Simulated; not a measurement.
# CrCaF6, PBE: a self-consistent calculation at fixed positions

Program: an electronic-structure code (development build), plane waves with its own PAW datasets. The cell is strained, with displaced atoms. It was generated, and needn't be a real material.

## Input

Lengths are in Å, energies in eV and positions fractional. Keys for the starting density, mixing and convergence are left out.

```yaml
crystal:
  lattice:
    - [2.72777, 4.714041, 0.012094]
    - [-2.672634, 4.682209, 0.000737]
    - [-0.008337, -3.125534, 4.750647]
  atoms:
    - { symbol: Cr, position: [0.001122, 0.989737, 7.0e-06] }
    - { symbol: Ca, position: [0.495741, 0.49956, 0.501702] }
    - { symbol: F, position: [0.216344, 0.630241, 0.770606] }
    - { symbol: F, position: [0.927719, 0.220673, 0.778463] }
    - { symbol: F, position: [0.637331, 0.910501, 0.773957] }
    - { symbol: F, position: [0.786384, 0.365484, 0.223144] }
    - { symbol: F, position: [0.068532, 0.778526, 0.225775] }
    - { symbol: F, position: [0.377508, 0.069156, 0.231288] }
kpoints:
  mp_grid: { grid: [4, 4, 4], shift: [0.0, 0.0, 0.5] }
magnetization:
  spin_polarized: false
scf:
  occupations: { method: fermi_dirac }
  lower_state_search: "off"
hamiltonian:
  pseudopotentials: { kind: paw }
  xc: pbe
basis:
  ecutwfc: 420
```

## Result

- Free energy: -10051.2238 eV per cell, -1256.4030 eV per atom (its zero depends on the PAW datasets)
- Energy extrapolated to zero smearing: -10051.0373 eV per cell
- Valence electrons: 66
- k-points at the start of the run: 32
- Spin: not polarised

Electrons near each atom are the smooth valence density's integral over a sphere (radii in Å: Cr 1.40, Ca 1.40, F 0.96). The spheres may overlap, only waves up to 11 Å⁻¹ are summed, and the values aren't ionic charges.

| Atom | Electrons |
|---|---|
| Cr 1 | 14.06 |
| Ca 2 | 8.43 |
| F 3 | 6.68 |
| F 4 | 6.66 |
| F 5 | 6.68 |
| F 6 | 6.67 |
| F 7 | 6.67 |
| F 8 | 6.66 |

Long-wave Fourier components of the smooth valence density, as its integral over the cell times exp(-iG·r), in electrons:

| h k l | d, Å | Re | Im |
|---|---|---|---|
| 0 0 1 | 4.755 | 9.62 | 0.06 |
| 1 0 0 | 4.476 | 9.39 | 0.25 |
| 1 1 -1 | 4.458 | 8.55 | -0.02 |
| 0 1 0 | 4.425 | 8.68 | 1.26 |
| 1 1 0 | 3.928 | 19.6 | 0.71 |
| 1 0 -1 | 3.919 | 20.4 | 0.43 |
| 0 1 -1 | 3.904 | 20.5 | 1.12 |
| 1 0 1 | 2.849 | 13.2 | 0.71 |
| 1 1 -2 | 2.837 | 12.8 | 1.08 |
| 0 1 1 | 2.829 | 12.1 | -0.07 |
| 2 1 -1 | 2.723 | -0.89 | 0.82 |
| 1 -1 0 | 2.700 | -0.53 | -0.02 |
| 1 2 -1 | 2.696 | -0.87 | 0.69 |
| 1 1 1 | 2.441 | 0.65 | 0.21 |

This state isn't known to be the ground state.
